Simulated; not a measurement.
# K4Zn2H8, r2SCAN: a self-consistent calculation at fixed positions

Program: an electronic-structure code (development build), plane waves with its own PAW datasets. The cell is a known structure type with other elements put in, then strained and with its atoms displaced. It was generated, and needn't be a real material.

## Input

Lengths are in Å, energies in eV and positions fractional. Keys for the starting density, mixing and convergence are left out.

```yaml
crystal:
  lattice:
    - [5.526987, 0.206603, -0.109327]
    - [0.212597, 5.923247, 0.029155]
    - [-2.347053, -0.049244, 7.306862]
  atoms:
    - { symbol: K, position: [0.778969, 0.221143, 0.577362] }
    - { symbol: K, position: [0.227355, 0.747713, 0.394677] }
    - { symbol: K, position: [0.715444, 0.281519, 0.059856] }
    - { symbol: K, position: [0.307352, 0.738503, 0.933677] }
    - { symbol: Zn, position: [0.262164, 0.245456, 0.200685] }
    - { symbol: Zn, position: [0.701803, 0.740599, 0.783175] }
    - { symbol: H, position: [0.077582, 0.295147, 0.898606] }
    - { symbol: H, position: [0.868122, 0.787647, 0.058366] }
    - { symbol: H, position: [0.08308, 0.283711, 0.369725] }
    - { symbol: H, position: [0.937899, 0.723216, 0.620131] }
    - { symbol: H, position: [0.520289, 0.012398, 0.284626] }
    - { symbol: H, position: [0.505417, 0.489312, 0.748702] }
    - { symbol: H, position: [0.505729, 0.496513, 0.263199] }
    - { symbol: H, position: [0.469108, 0.020335, 0.720799] }
kpoints:
  mp_grid: { grid: [4, 3, 3], shift: [0.5, 0.5, 0.5] }
magnetization:
  spin_polarized: false
scf:
  occupations: { method: fermi_dirac, width: 0.0233 }
  lower_state_search: "off"
hamiltonian:
  pseudopotentials: { kind: paw }
  xc: r2scan
basis:
  ecutwfc: 500
```

## Result

- Free energy: -12949.4573 eV per cell, -924.9612 eV per atom (its zero depends on the PAW datasets)
- Energy extrapolated to zero smearing: -12949.4573 eV per cell
- Valence electrons: 68
- k-points at the start of the run: 18
- Spin: not polarised

Electrons near each atom are the smooth valence density's integral over a sphere (radii in Å: K 1.40, Zn 1.40, H 0.66). The spheres may overlap, only waves up to 11 Å⁻¹ are summed, and the values aren't ionic charges.

| Atom | Electrons |
|---|---|
| K 1 | 7.83 |
| K 2 | 7.84 |
| K 3 | 7.89 |
| K 4 | 7.88 |
| Zn 5 | 11.10 |
| Zn 6 | 11.08 |
| H 7 | 0.58 |
| H 8 | 0.59 |
| H 9 | 0.61 |
| H 10 | 0.59 |
| H 11 | 0.62 |
| H 12 | 0.63 |
| H 13 | 0.62 |
| H 14 | 0.60 |

Long-wave Fourier components of the smooth valence density, as its integral over the cell times exp(-iG·r), in electrons:

| h k l | d, Å | Re | Im |
|---|---|---|---|
| 0 0 1 | 7.259 | 6.88 | -0.35 |
| 0 1 0 | 5.911 | -1.56 | -0.03 |
| 1 0 0 | 5.218 | -6.34 | -0.03 |
| 1 0 -1 | 5.092 | 15.7 | 1.42 |
| 0 1 1 | 4.610 | -20.5 | -0.43 |
| 0 1 -1 | 4.557 | 14.9 | -0.24 |
| 1 1 0 | 4.062 | 3.86 | -3.30 |
| 1 1 -1 | 3.984 | -8.76 | -2.25 |
| 1 -1 0 | 3.778 | -2.65 | 2.79 |
| 1 -1 -1 | 3.743 | 10.7 | -1.26 |
| 1 0 1 | 3.705 | -24.3 | -3.01 |
| 0 0 2 | 3.629 | -5.48 | -0.02 |
| 1 0 -2 | 3.572 | -5.18 | 3.49 |
| 1 1 1 | 3.224 | 0.94 | -2.85 |

This state isn't known to be the ground state.
